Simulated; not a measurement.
# Pb2Bi4Zr2S8, r2SCAN: a self-consistent calculation at fixed positions

Program: an electronic-structure code (development build), plane waves with its own PAW datasets. The cell is a known structure type with other elements put in, at an estimated volume. It was generated, and needn't be a real material.

## Input

Lengths are in Å, energies in eV and positions fractional. Keys for the starting density, mixing and convergence are left out.

```yaml
crystal:
  lattice:
    - [0.0, 8.28643, 0.0]
    - [7.79564, -4.143215, 0.0]
    - [2.227843, 0.0, -6.436157]
  atoms:
    - { symbol: Pb, position: [0.62385, 0.0, 0.75] }
    - { symbol: Pb, position: [0.37615, 0.0, 0.25] }
    - { symbol: Bi, position: [0.62381, 0.4984, 0.76771] }
    - { symbol: Bi, position: [0.12541, 0.5016, 0.73229] }
    - { symbol: Bi, position: [0.37619, 0.5016, 0.23229] }
    - { symbol: Bi, position: [0.87459, 0.4984, 0.26771] }
    - { symbol: Zr, position: [0.1226, 0.0, 0.75] }
    - { symbol: Zr, position: [0.8774, 0.0, 0.25] }
    - { symbol: S, position: [0.2008, 0.1932, 0.9984] }
    - { symbol: S, position: [0.0076, 0.8068, 0.5016] }
    - { symbol: S, position: [0.7992, 0.8068, 0.0016] }
    - { symbol: S, position: [0.9924, 0.1932, 0.4984] }
    - { symbol: S, position: [0.4457, 0.2132, 0.5359] }
    - { symbol: S, position: [0.2325, 0.7868, 0.9641] }
    - { symbol: S, position: [0.5543, 0.7868, 0.4641] }
    - { symbol: S, position: [0.7675, 0.2132, 0.0359] }
kpoints:
  mp_grid: { grid: [3, 3, 3], shift: [0.0, 0.0, 0.5] }
magnetization:
  spin_polarized: false
scf:
  occupations: { method: fermi_dirac, width: 0.0469 }
  lower_state_search: "off"
hamiltonian:
  pseudopotentials: { kind: paw }
  xc: r2scan
basis:
  ecutwfc: 500
```

## Result

- Free energy: -89130.9770 eV per cell, -5570.6861 eV per atom (its zero depends on the PAW datasets)
- Energy extrapolated to zero smearing: -89130.9278 eV per cell
- Valence electrons: 160
- k-points at the start of the run: 10
- Spin: not polarised

Electrons near each atom are the smooth valence density's integral over a sphere (radii in Å: Pb 1.40, Bi 1.40, Zr 1.40, S 1.32). The spheres may overlap, only waves up to 11 Å⁻¹ are summed, and the values aren't ionic charges.

| Atom | Electrons |
|---|---|
| Pb 1 | 11.86 |
| Pb 2 | 11.86 |
| Bi 3 | 12.56 |
| Bi 4 | 12.56 |
| Bi 5 | 12.56 |
| Bi 6 | 12.56 |
| Zr 7 | 9.91 |
| Zr 8 | 9.91 |
| S 9 | 5.35 |
| S 10 | 5.35 |
| S 11 | 5.35 |
| S 12 | 5.35 |
| S 13 | 5.29 |
| S 14 | 5.29 |
| S 15 | 5.29 |
| S 16 | 5.29 |

Long-wave Fourier components of the smooth valence density, as its integral over the cell times exp(-iG·r), in electrons:

| h k l | d, Å | Re | Im |
|---|---|---|---|
| 0 1 0 | 7.367 | 4.69 | 0.00 |
| 1 0 0 | 7.223 | 2.10 | 0.00 |
| 1 -1 0 | 7.223 | 2.10 | 0.00 |
| 1 0 1 | 5.241 | -0.40 | 0.00 |
| 1 -1 -1 | 5.241 | 0.40 | 0.00 |
| 1 0 -1 | 4.463 | -0.72 | 0.00 |
| 1 -1 1 | 4.463 | 0.72 | 0.00 |
| 1 1 0 | 4.225 | -1.57 | 0.00 |
| 1 -2 0 | 4.225 | -1.57 | 0.00 |
| 2 -1 0 | 4.143 | -2.31 | 0.00 |
| 1 1 1 | 4.101 | 1.47 | 0.00 |
| 1 -2 -1 | 4.101 | -1.47 | 0.00 |
| 0 2 0 | 3.683 | 47.2 | 0.00 |
| 2 0 0 | 3.611 | 0.68 | 0.00 |

This state isn't known to be the ground state.
